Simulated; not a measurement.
# Si2Cr4O8, PBE +U: a self-consistent calculation at fixed positions

Program: an electronic-structure code (development build), plane waves with its own PAW datasets. The cell is a known structure type with other elements put in, at an estimated volume. It was generated, and needn't be a real material.

## Input

Lengths are in Å, energies in eV and positions fractional. Keys for the starting density, mixing and convergence are left out.

```yaml
crystal:
  lattice:
    - [1.7053473, 5.1160419, -5.07717453]
    - [3.4106946, 0.0, 0.0]
    - [-1.7053473, 1.7053473, 5.07717453]
  atoms:
    - { symbol: Si, position: [0.0, 0.0, 0.0] }
    - { symbol: Si, position: [0.5, 0.0, 0.5] }
    - { symbol: Cr, position: [0.313, 0.374, 0.061], spin: 3.0 }
    - { symbol: Cr, position: [0.813, 0.374, 0.561], spin: 3.0 }
    - { symbol: Cr, position: [0.187, 0.626, 0.439], spin: 3.0 }
    - { symbol: Cr, position: [0.687, 0.626, 0.939], spin: 3.0 }
    - { symbol: O, position: [0.25, 0.0, 0.25] }
    - { symbol: O, position: [0.75, 0.0, 0.75] }
    - { symbol: O, position: [0.0, 0.5, 0.0] }
    - { symbol: O, position: [0.5, 0.5, 0.5] }
    - { symbol: O, position: [0.41765, 0.1647, 0.74705] }
    - { symbol: O, position: [0.91765, 0.1647, 0.24705] }
    - { symbol: O, position: [0.08235, 0.8353, 0.75295] }
    - { symbol: O, position: [0.58235, 0.8353, 0.25295] }
kpoints:
  mp_grid: { grid: [3, 6, 4], shift: [0.5, 0.5, 0.5] }
magnetization:
  spin_polarized: true
scf:
  occupations: { method: gaussian, width: 0.0882 }
hamiltonian:
  pseudopotentials: { kind: paw }
  xc: pbe
  hubbard:
    projectors: all-electron-ortho-atomic
    sites:
      - { species: Cr, l: d, u_eff: 5.13 }
      - { species: O, l: p, u_eff: 0.0 }
    v: [{ species: [Cr, O], l: [d, p], v: 1.43, r_cut: 2.55 }]
basis:
  ecutwfc: 420
```

## Result

- Free energy: -19311.6167 eV per cell, -1379.4012 eV per atom (its zero depends on the PAW datasets)
- Energy extrapolated to zero smearing: -19311.6167 eV per cell
- Valence electrons: 112
- k-points at the start of the run: 36 (the crystal's symmetry wasn't imposed)
- Spin: collinear
- Total spin moment of the cell: about 0.0 μB

Electrons near each atom are the smooth valence density's integral over a sphere (radii in Å: Si 1.40, Cr 1.40, O 0.95). The spheres may overlap, only waves up to 11 Å⁻¹ are summed, and the values aren't ionic charges. The spin moments are the program's own, from other spheres that don't overlap.

| Atom | Electrons | Spin moment, μB |
|---|---|---|
| Si 1 | 8.42 | -0.01 |
| Si 2 | 8.42 | 0.01 |
| Cr 3 | 13.48 | 3.17 |
| Cr 4 | 13.48 | -3.17 |
| Cr 5 | 13.48 | -3.17 |
| Cr 6 | 13.48 | 3.17 |
| O 7 | 6.12 | 0.00 |
| O 8 | 6.12 | 0.00 |
| O 9 | 6.09 | 0.00 |
| O 10 | 6.09 | 0.00 |
| O 11 | 5.88 | 0.01 |
| O 12 | 5.88 | -0.01 |
| O 13 | 5.88 | -0.01 |
| O 14 | 5.88 | 0.01 |

Long-wave Fourier components of the smooth valence density, as its integral over the cell times exp(-iG·r), in electrons:

| h k l | d, Å | Re | Im |
|---|---|---|---|
| 1 0 -1 | 5.077 | 15.3 | 0.00 |
| 0 1 0 | 3.233 | -15.4 | 0.00 |
| 1 0 1 | 3.233 | -15.6 | 0.02 |
| 1 1 -1 | 3.233 | -15.4 | 0.00 |
| 2 0 0 | 3.233 | -15.6 | 0.02 |
| 2 0 -2 | 2.539 | -25.2 | 0.00 |
| 1 -1 1 | 2.412 | 33.1 | 0.09 |
| 2 1 0 | 2.412 | 33.1 | 0.09 |
| 0 0 2 | 2.402 | 8.52 | 0.25 |
| 1 -1 -1 | 2.402 | 8.47 | 0.00 |
| 2 1 -2 | 2.402 | 8.47 | 0.00 |
| 3 0 -1 | 2.402 | 8.52 | 0.25 |
| 0 1 -2 | 2.178 | -20.1 | 0.26 |
| 1 1 1 | 2.178 | -20.1 | -0.26 |

This state isn't known to be the ground state.
